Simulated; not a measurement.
# Tl4Se6Ge2, r2SCAN: a self-consistent calculation at fixed positions

Program: an electronic-structure code (development build), plane waves with its own PAW datasets. The cell is a known structure type with other elements put in, at an estimated volume. It was generated, and needn't be a real material.

## Input

Lengths are in Å, energies in eV and positions fractional. Keys for the starting density, mixing and convergence are left out.

```yaml
crystal:
  lattice:
    - [6.44091, 3.866949, 0.0]
    - [6.44091, -3.866949, 0.0]
    - [0.0, 0.0, -6.930902]
  atoms:
    - { symbol: Tl, position: [0.998, 0.306, 0.027] }
    - { symbol: Tl, position: [0.002, 0.694, 0.527] }
    - { symbol: Tl, position: [0.694, 0.002, 0.027] }
    - { symbol: Tl, position: [0.306, 0.998, 0.527] }
    - { symbol: Se, position: [0.319, 0.681, 0.689] }
    - { symbol: Se, position: [0.681, 0.319, 0.189] }
    - { symbol: Se, position: [0.948, 0.336, 0.596] }
    - { symbol: Se, position: [0.052, 0.664, 0.096] }
    - { symbol: Se, position: [0.664, 0.052, 0.596] }
    - { symbol: Se, position: [0.336, 0.948, 0.096] }
    - { symbol: Ge, position: [0.405, 0.595, 0.048] }
    - { symbol: Ge, position: [0.595, 0.405, 0.548] }
kpoints:
  mp_grid: { grid: [3, 3, 3], shift: [0.5, 0.5, 0.0] }
magnetization:
  spin_polarized: false
scf:
  occupations: { method: gaussian, width: 0.2889 }
  lower_state_search: "off"
hamiltonian:
  pseudopotentials: { kind: paw }
  xc: r2scan
basis:
  ecutwfc: 500
```

## Result

- Free energy: -87308.2393 eV per cell, -7275.6866 eV per atom (its zero depends on the PAW datasets)
- Energy extrapolated to zero smearing: -87308.1033 eV per cell
- Valence electrons: 176
- k-points at the start of the run: 8
- Spin: not polarised

Electrons near each atom are the smooth valence density's integral over a sphere (radii in Å: Tl 1.40, Se 1.40, Ge 1.40). The spheres may overlap, only waves up to 11 Å⁻¹ are summed, and the values aren't ionic charges.

| Atom | Electrons |
|---|---|
| Tl 1 | 11.32 |
| Tl 2 | 11.32 |
| Tl 3 | 11.32 |
| Tl 4 | 11.32 |
| Se 5 | 15.23 |
| Se 6 | 15.23 |
| Se 7 | 15.00 |
| Se 8 | 15.00 |
| Se 9 | 15.00 |
| Se 10 | 15.00 |
| Ge 11 | 12.96 |
| Ge 12 | 12.96 |

Long-wave Fourier components of the smooth valence density, as its integral over the cell times exp(-iG·r), in electrons:

| h k l | d, Å | Re | Im |
|---|---|---|---|
| 0 1 0 | 6.631 | -5.87 | 0.00 |
| 1 0 0 | 6.631 | -5.87 | 0.00 |
| 1 1 0 | 6.441 | 27.1 | 0.00 |
| 0 1 1 | 4.791 | -3.85 | 11.4 |
| 0 1 -1 | 4.791 | 3.85 | 11.4 |
| 1 0 1 | 4.791 | 3.85 | -11.4 |
| 1 0 -1 | 4.791 | -3.85 | -11.4 |
| 1 -1 0 | 3.867 | -58.7 | 0.00 |
| 1 2 0 | 3.754 | -61.8 | 0.00 |
| 2 1 0 | 3.754 | -61.8 | 0.00 |
| 0 0 2 | 3.466 | 46.8 | -83.0 |
| 1 -1 1 | 3.377 | -23.3 | 15.2 |
| 1 -1 -1 | 3.377 | 23.3 | 15.2 |
| 0 2 0 | 3.315 | 3.74 | 0.00 |

This state isn't known to be the ground state.
